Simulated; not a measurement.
# Pd4Si4K2, a composed functional: a self-consistent calculation at fixed positions

Program: an electronic-structure code (development build), plane waves with its own PAW datasets. The cell is a known structure type with other elements put in, then strained and with its atoms displaced. It was generated, and needn't be a real material.

## Input

Lengths are in Å, energies in eV and positions fractional. Keys for the starting density, mixing and convergence are left out.

```yaml
crystal:
  lattice:
    - [3.225934, 2.732964, 0.010147]
    - [3.277991, -2.796212, -0.062563]
    - [0.091366, -0.153981, -11.759349]
  atoms:
    - { symbol: Pd, position: [0.20303, 0.1789, 0.981977] }
    - { symbol: Pd, position: [0.813193, 0.830777, 0.508932] }
    - { symbol: Pd, position: [0.792457, 0.769371, 0.00382] }
    - { symbol: Pd, position: [0.217441, 0.225683, 0.497498] }
    - { symbol: Si, position: [0.330708, 0.701315, 0.438605] }
    - { symbol: Si, position: [0.690214, 0.343559, 0.944038] }
    - { symbol: Si, position: [0.669484, 0.305418, 0.574788] }
    - { symbol: Si, position: [0.276346, 0.706732, 0.060508] }
    - { symbol: K, position: [0.198106, 0.771359, 0.740246] }
    - { symbol: K, position: [0.820793, 0.20177, 0.246457] }
kpoints:
  mp_grid: { grid: [4, 4, 2], shift: [0.0, 0.5, 0.0] }
magnetization:
  spin_polarized: false
scf:
  occupations: { method: fermi_dirac, width: 0.1027 }
  lower_state_search: "off"
hamiltonian:
  pseudopotentials: { kind: paw }
  xc:
    exchange: { pbe: { weight: 1.0, kappa: 1.048, mu: 0.2156 } }
    correlation: lyp
basis:
  ecutwfc: 420
```

## Result

- Free energy: -33512.0089 eV per cell, -3351.2009 eV per atom (its zero depends on the PAW datasets)
- Energy extrapolated to zero smearing: -33511.9219 eV per cell
- Valence electrons: 106
- k-points at the start of the run: 16
- Spin: not polarised

Electrons near each atom are the smooth valence density's integral over a sphere (radii in Å: Pd 1.40, Si 1.40, K 1.40). The spheres may overlap, only waves up to 11 Å⁻¹ are summed, and the values aren't ionic charges.

| Atom | Electrons |
|---|---|
| Pd 1 | 17.87 |
| Pd 2 | 17.80 |
| Pd 3 | 18.00 |
| Pd 4 | 17.84 |
| Si 5 | 3.87 |
| Si 6 | 4.22 |
| Si 7 | 3.95 |
| Si 8 | 4.17 |
| K 9 | 7.87 |
| K 10 | 7.85 |

Long-wave Fourier components of the smooth valence density, as its integral over the cell times exp(-iG·r), in electrons:

| h k l | d, Å | Re | Im |
|---|---|---|---|
| 0 0 1 | 11.755 | -0.25 | 2.44 |
| 0 0 2 | 5.878 | 56.6 | -0.16 |
| 0 1 0 | 4.251 | 16.7 | 0.24 |
| 1 0 0 | 4.173 | 18.0 | -1.12 |
| 0 1 1 | 4.037 | -10.1 | 2.32 |
| 0 1 -1 | 3.960 | 6.78 | 2.87 |
| 1 0 -1 | 3.944 | -9.35 | 1.70 |
| 1 0 1 | 3.920 | 9.75 | 1.19 |
| 0 0 3 | 3.918 | 0.77 | 5.40 |
| 0 1 2 | 3.495 | 16.2 | 0.26 |
| 1 0 -2 | 3.418 | 4.06 | -0.11 |
| 0 1 -2 | 3.396 | 6.13 | -0.22 |
| 1 0 2 | 3.387 | 13.4 | -0.61 |
| 1 1 0 | 3.251 | -23.8 | 1.81 |

This state isn't known to be the ground state.
